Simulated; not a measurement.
# PrPd3B, PBE +U: a self-consistent calculation at fixed positions

Program: an electronic-structure code (development build), plane waves with its own PAW datasets. The cell is a known structure type with other elements put in, at an estimated volume. It was generated, and needn't be a real material.

## Input

Lengths are in Å, energies in eV and positions fractional. Keys for the starting density, mixing and convergence are left out.

```yaml
crystal:
  lattice:
    - [4.26273019, 0.0, 0.0]
    - [0.0, 4.26273019, 0.0]
    - [0.0, 0.0, 4.26273019]
  atoms:
    - { symbol: Pr, position: [0.0, 0.0, 0.0], spin: 2.0 }
    - { symbol: Pd, position: [0.0, 0.5, 0.5], spin: 1.0 }
    - { symbol: Pd, position: [0.5, 0.0, 0.5], spin: 1.0 }
    - { symbol: Pd, position: [0.5, 0.5, 0.0], spin: 1.0 }
    - { symbol: B, position: [0.5, 0.5, 0.5], spin: 0.0 }
kpoints:
  mp_grid: { grid: [4, 4, 4], shift: [0.5, 0.5, 0.5] }
magnetization:
  spin_polarized: true
scf:
  occupations: { method: cold, width: 0.0387 }
hamiltonian:
  pseudopotentials: { kind: paw }
  xc: pbe
  hubbard:
    projectors: all-electron-ortho-atomic
    sites: [{ species: Pr, l: f, u_eff: 6.06 }]
basis:
  ecutwfc: 420
```

## Result

- Free energy: -28010.6909 eV per cell, -5602.1382 eV per atom (its zero depends on the PAW datasets)
- Energy extrapolated to zero smearing: -28010.6911 eV per cell
- Valence electrons: 70
- k-points at the start of the run: 32 (the crystal's symmetry wasn't imposed)
- Spin: collinear
- Total spin moment of the cell: about 2.8 μB

Electrons near each atom are the smooth valence density's integral over a sphere (radii in Å: Pr 1.40, Pd 1.40, B 1.15). The spheres may overlap, only waves up to 11 Å⁻¹ are summed, and the values aren't ionic charges. The spin moments are the program's own, from other spheres that don't overlap.

| Atom | Electrons | Spin moment, μB |
|---|---|---|
| Pr 1 | 10.46 | 2.04 |
| Pd 2 | 17.57 | 0.09 |
| Pd 3 | 17.57 | 0.10 |
| Pd 4 | 17.57 | 0.09 |
| B 5 | 3.18 | 0.09 |

Eigenvalues of the Hubbard occupation matrices (spin up; spin down):

- Pr 1 4f: 0.01 0.01 0.01 0.01 0.01 1.00 1.00; 0.01 0.01 0.01 0.01 0.01 0.01 0.01

Long-wave Fourier components of the smooth valence density, as its integral over the cell times exp(-iG·r), in electrons:

| h k l | d, Å | Re | Im |
|---|---|---|---|
| 0 0 1 | 4.263 | -8.19 | 0.00 |
| 0 1 0 | 4.263 | -8.20 | 0.00 |
| 1 0 0 | 4.263 | -8.19 | 0.00 |
| 0 1 1 | 3.014 | -4.76 | 0.00 |
| 0 1 -1 | 3.014 | -4.76 | 0.00 |
| 1 0 1 | 3.014 | -4.75 | 0.00 |
| 1 0 -1 | 3.014 | -4.74 | 0.00 |
| 1 1 0 | 3.014 | -4.76 | 0.00 |
| 1 -1 0 | 3.014 | -4.76 | 0.00 |
| 1 1 1 | 2.461 | 32.0 | 0.00 |
| 1 1 -1 | 2.461 | 32.0 | 0.00 |
| 1 -1 1 | 2.461 | 32.0 | 0.00 |
| 1 -1 -1 | 2.461 | 32.0 | 0.00 |
| 0 0 2 | 2.131 | 27.7 | 0.00 |

This state isn't known to be the ground state. An open f shell has many self-consistent states, and a run often ends in a higher one.
